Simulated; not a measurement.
# Fe4C4O12, PBE +U: a self-consistent calculation at fixed positions

Program: an electronic-structure code (development build), plane waves with its own PAW datasets. The cell matches entry 9015685 of the Crystallography Open Database, at 0.972 times its volume per atom.

## Input

Lengths are in Å, energies in eV and positions fractional. Keys for the starting density, mixing and convergence are left out.

```yaml
crystal:
  lattice:
    - [2.15112298, 1.24195528, 4.12657999]
    - [-4.30224595, 2.48391057, 8.25315998]
    - [0.0, -2.48390066, 4.12657999]
  atoms:
    - { symbol: Fe, position: [0.0, 0.0, 0.0] }
    - { symbol: Fe, position: [0.0, 0.5, 0.0] }
    - { symbol: Fe, position: [0.5, 0.25, 0.5] }
    - { symbol: Fe, position: [0.5, 0.75, 0.5] }
    - { symbol: C, position: [0.25, 0.125, 0.25] }
    - { symbol: C, position: [0.25, 0.625, 0.25] }
    - { symbol: C, position: [0.75, 0.375, 0.75] }
    - { symbol: C, position: [0.75, 0.875, 0.75] }
    - { symbol: O, position: [0.5401, 0.47995, 0.25] }
    - { symbol: O, position: [0.5401, 0.97995, 0.25] }
    - { symbol: O, position: [0.25, 0.27005, 0.9599] }
    - { symbol: O, position: [0.25, 0.77005, 0.9599] }
    - { symbol: O, position: [0.9599, 0.125, 0.5401] }
    - { symbol: O, position: [0.9599, 0.625, 0.5401] }
    - { symbol: O, position: [0.4599, 0.02005, 0.75] }
    - { symbol: O, position: [0.4599, 0.52005, 0.75] }
    - { symbol: O, position: [0.75, 0.22995, 0.0401] }
    - { symbol: O, position: [0.75, 0.72995, 0.0401] }
    - { symbol: O, position: [0.0401, 0.375, 0.4599] }
    - { symbol: O, position: [0.0401, 0.875, 0.4599] }
kpoints:
  mp_grid: { grid: [5, 3, 5], shift: [0.5, 0.0, 0.5] }
magnetization:
  spin_polarized: true
scf:
  occupations: { method: fermi_dirac }
hamiltonian:
  pseudopotentials: { kind: paw }
  xc: pbe
  hubbard:
    projectors: all-electron-ortho-atomic
    sites: [{ species: Fe, l: d, u_eff: 2.37 }]
basis:
  ecutwfc: 420
```

## Result

- Free energy: -25715.0399 eV per cell, -1285.7520 eV per atom (its zero depends on the PAW datasets)
- Energy extrapolated to zero smearing: -25715.0397 eV per cell
- Valence electrons: 152
- k-points at the start of the run: 24
- Spin: collinear, with every site's spin moment under 0.01 μB

Electrons near each atom are the smooth valence density's integral over a sphere (radii in Å: Fe 1.40, C 1.06, O 0.95). The spheres may overlap, only waves up to 11 Å⁻¹ are summed, and the values aren't ionic charges.

| Atom | Electrons |
|---|---|
| Fe 1 | 17.86 |
| Fe 2 | 17.86 |
| Fe 3 | 17.86 |
| Fe 4 | 17.86 |
| C 5 | 6.51 |
| C 6 | 6.51 |
| C 7 | 6.51 |
| C 8 | 6.51 |
| O 9 | 6.19 |
| O 10 | 6.19 |
| O 11 | 6.19 |
| O 12 | 6.19 |
| O 13 | 6.19 |
| O 14 | 6.19 |
| O 15 | 6.19 |
| O 16 | 6.19 |
| O 17 | 6.19 |
| O 18 | 6.19 |
| O 19 | 6.19 |
| O 20 | 6.19 |

Long-wave Fourier components of the smooth valence density, as its integral over the cell times exp(-iG·r), in electrons:

| h k l | d, Å | Re | Im |
|---|---|---|---|
| 0 2 1 | 3.192 | 29.4 | 0.00 |
| 1 2 0 | 3.192 | 29.4 | 0.00 |
| 1 0 1 | 3.192 | 29.4 | 0.00 |
| 1 4 1 | 2.381 | 53.0 | 0.00 |
| 1 2 2 | 2.381 | 53.0 | 0.00 |
| 2 2 1 | 2.381 | 53.0 | 0.00 |
| 1 0 -1 | 2.151 | 23.0 | 0.00 |
| 0 2 -1 | 2.151 | 23.0 | 0.00 |
| 1 -2 0 | 2.151 | 23.0 | 0.00 |
| 2 4 2 | 2.063 | -8.11 | 0.00 |
| 0 4 1 | 1.907 | 27.7 | 0.00 |
| 1 4 0 | 1.907 | -27.7 | 0.00 |
| 0 2 2 | 1.907 | -27.7 | 0.00 |
| 2 2 0 | 1.907 | 27.7 | 0.00 |

This state isn't known to be the ground state.
